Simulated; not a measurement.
# Sb2Bi4, PBE: a self-consistent calculation at fixed positions

Program: an electronic-structure code (development build), plane waves with its own PAW datasets. The cell is a known structure type with other elements put in, at an estimated volume. It was generated, and needn't be a real material.

## Input

Lengths are in Å, energies in eV and positions fractional. Keys for the starting density, mixing and convergence are left out.

```yaml
crystal:
  lattice:
    - [-3.361923, 3.361923, 2.875884]
    - [3.361923, -3.361923, 2.875884]
    - [3.361923, 3.361923, -2.875884]
  atoms:
    - { symbol: Sb, position: [0.25, 0.25, 0.0] }
    - { symbol: Sb, position: [0.75, 0.75, 0.0] }
    - { symbol: Bi, position: [0.6529, 0.1529, 0.8058] }
    - { symbol: Bi, position: [0.1529, 0.3471, 0.5] }
    - { symbol: Bi, position: [0.3471, 0.8471, 0.1942] }
    - { symbol: Bi, position: [0.8471, 0.6529, 0.5] }
kpoints:
  mp_grid: { grid: [4, 4, 4], shift: [0.5, 0.5, 0.5] }
magnetization:
  spin_polarized: false
scf:
  occupations: { method: fermi_dirac }
  lower_state_search: "off"
hamiltonian:
  pseudopotentials: { kind: paw }
  xc: pbe
basis:
  ecutwfc: 420
```

## Result

- Free energy: -62547.5624 eV per cell, -10424.5937 eV per atom (its zero depends on the PAW datasets)
- Energy extrapolated to zero smearing: -62547.5124 eV per cell
- Valence electrons: 90
- k-points at the start of the run: 11
- Spin: not polarised

Electrons near each atom are the smooth valence density's integral over a sphere (radii in Å: Sb 1.40, Bi 1.40). The spheres may overlap, only waves up to 11 Å⁻¹ are summed, and the values aren't ionic charges.

| Atom | Electrons |
|---|---|
| Sb 1 | 13.48 |
| Sb 2 | 13.48 |
| Bi 3 | 13.06 |
| Bi 4 | 13.06 |
| Bi 5 | 13.06 |
| Bi 6 | 13.06 |

Long-wave Fourier components of the smooth valence density, as its integral over the cell times exp(-iG·r), in electrons:

| h k l | d, Å | Re | Im |
|---|---|---|---|
| 0 0 1 | 4.755 | 8.75 | 0.00 |
| 1 -1 0 | 4.755 | 8.75 | 0.00 |
| 1 -1 1 | 3.362 | 7.25 | 0.00 |
| 1 -1 -1 | 3.362 | 7.25 | 0.00 |
| 1 1 -1 | 2.876 | 12.9 | 0.00 |
| 1 0 -2 | 2.665 | 21.1 | 0.00 |
| 2 -1 0 | 2.665 | 21.1 | 0.00 |
| 2 -1 -1 | 2.665 | -21.1 | 0.00 |
| 0 1 1 | 2.665 | 21.1 | 0.00 |
| 0 1 -2 | 2.665 | -21.1 | 0.00 |
| 1 0 1 | 2.665 | -21.1 | 0.00 |
| 1 -2 0 | 2.665 | -21.1 | 0.00 |
| 1 -2 1 | 2.665 | 21.1 | 0.00 |
| 2 0 -1 | 2.461 | -22.9 | 0.00 |

This state isn't known to be the ground state.
